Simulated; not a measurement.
# La2Se2F2, PBE: a self-consistent calculation at fixed positions

Program: an electronic-structure code (development build), plane waves with its own PAW datasets. The cell is a known structure type with other elements put in, at an estimated volume. It was generated, and needn't be a real material.

## Input

Lengths are in Å, energies in eV and positions fractional. Keys for the starting density, mixing and convergence are left out.

```yaml
crystal:
  lattice:
    - [4.10614, 0.0, 0.0]
    - [0.0, 4.10614, 0.0]
    - [0.0, 0.0, 7.112076]
  atoms:
    - { symbol: La, position: [0.25, 0.25, 0.23005] }
    - { symbol: La, position: [0.75, 0.75, 0.76995] }
    - { symbol: Se, position: [0.25, 0.25, 0.6504] }
    - { symbol: Se, position: [0.75, 0.75, 0.3496] }
    - { symbol: F, position: [0.75, 0.25, 0.0] }
    - { symbol: F, position: [0.25, 0.75, 0.0] }
kpoints:
  mp_grid: { grid: [5, 5, 3], shift: [0.0, 0.0, 0.5] }
magnetization:
  spin_polarized: false
scf:
  occupations: { method: methfessel_paxton, width: 0.0277 }
  lower_state_search: "off"
hamiltonian:
  pseudopotentials: { kind: paw }
  xc: pbe
basis:
  ecutwfc: 420
```

## Result

- Free energy: -25067.3361 eV per cell, -4177.8893 eV per atom (its zero depends on the PAW datasets)
- Energy extrapolated to zero smearing: -25067.3361 eV per cell
- Valence electrons: 68
- k-points at the start of the run: 12
- Spin: not polarised

Electrons near each atom are the smooth valence density's integral over a sphere (radii in Å: La 1.40, Se 1.40, F 0.96). The spheres may overlap, only waves up to 11 Å⁻¹ are summed, and the values aren't ionic charges.

| Atom | Electrons |
|---|---|
| La 1 | 8.15 |
| La 2 | 8.15 |
| Se 3 | 15.18 |
| Se 4 | 15.18 |
| F 5 | 6.70 |
| F 6 | 6.70 |

Long-wave Fourier components of the smooth valence density, as its integral over the cell times exp(-iG·r), in electrons:

| h k l | d, Å | Re | Im |
|---|---|---|---|
| 0 0 1 | 7.112 | -1.82 | 0.00 |
| 0 0 2 | 3.556 | -5.78 | 0.00 |
| 0 1 1 | 3.556 | 9.47 | 0.00 |
| 0 1 -1 | 3.556 | -9.47 | 0.00 |
| 1 0 1 | 3.556 | 9.47 | 0.00 |
| 1 0 -1 | 3.556 | -9.47 | 0.00 |
| 1 1 0 | 2.904 | -18.2 | 0.00 |
| 1 -1 0 | 2.904 | 18.2 | 0.00 |
| 0 1 2 | 2.688 | -20.8 | 0.00 |
| 0 1 -2 | 2.688 | 20.8 | 0.00 |
| 1 0 2 | 2.688 | -20.8 | 0.00 |
| 1 0 -2 | 2.688 | 20.8 | 0.00 |
| 1 1 1 | 2.688 | 21.4 | 0.00 |
| 1 1 -1 | 2.688 | 21.4 | 0.00 |

This state isn't known to be the ground state.
